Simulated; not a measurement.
# PbZnLi2, r2SCAN: a self-consistent calculation at fixed positions

Program: an electronic-structure code (development build), plane waves with its own PAW datasets. The cell is a known structure type with other elements put in, then strained and with its atoms displaced. It was generated, and needn't be a real material.

## Input

Lengths are in Å, energies in eV and positions fractional. Keys for the starting density, mixing and convergence are left out.

```yaml
crystal:
  lattice:
    - [-0.157157, 3.362037, 3.311731]
    - [3.117988, -0.020687, 3.175261]
    - [3.041945, 3.149524, 0.055356]
  atoms:
    - { symbol: Pb, position: [0.502579, 0.47169, 0.549606] }
    - { symbol: Zn, position: [0.992449, 0.990011, 0.060879] }
    - { symbol: Li, position: [0.215908, 0.278794, 0.250458] }
    - { symbol: Li, position: [0.771619, 0.778721, 0.699131] }
kpoints:
  mp_grid: { grid: [5, 5, 5], shift: [0.0, 0.0, 0.0] }
magnetization:
  spin_polarized: false
scf:
  occupations: { method: fermi_dirac }
  lower_state_search: "off"
hamiltonian:
  pseudopotentials: { kind: paw }
  xc: r2scan
basis:
  ecutwfc: 500
```

## Result

- Free energy: -15657.1910 eV per cell, -3914.2978 eV per atom (its zero depends on the PAW datasets)
- Energy extrapolated to zero smearing: -15657.1730 eV per cell
- Valence electrons: 32
- k-points at the start of the run: 63
- Spin: not polarised

Electrons near each atom are the smooth valence density's integral over a sphere (radii in Å: Pb 1.40, Zn 1.40, Li 1.40). The spheres may overlap, only waves up to 11 Å⁻¹ are summed, and the values aren't ionic charges.

| Atom | Electrons |
|---|---|
| Pb 1 | 12.20 |
| Zn 2 | 11.16 |
| Li 3 | 2.96 |
| Li 4 | 2.98 |

Long-wave Fourier components of the smooth valence density, as its integral over the cell times exp(-iG·r), in electrons:

| h k l | d, Å | Re | Im |
|---|---|---|---|
| 1 0 0 | 3.903 | 0.86 | 0.64 |
| 0 1 0 | 3.691 | 0.40 | -1.01 |
| 1 1 1 | 3.656 | 0.01 | -1.17 |
| 0 0 1 | 3.577 | -0.54 | -0.86 |
| 1 0 1 | 3.256 | 12.2 | -6.34 |
| 1 1 0 | 3.211 | 12.9 | 2.82 |
| 0 1 1 | 3.152 | 12.3 | -3.72 |
| 2 1 1 | 2.355 | 15.6 | -2.35 |
| 1 -1 0 | 2.350 | 15.6 | -0.47 |
| 1 0 -1 | 2.275 | 14.3 | 4.11 |
| 1 2 1 | 2.225 | 14.9 | -1.81 |
| 0 1 -1 | 2.223 | 13.6 | 4.35 |
| 1 1 2 | 2.188 | 12.8 | -5.84 |
| 2 0 1 | 2.033 | 1.57 | -0.49 |

This state isn't known to be the ground state.
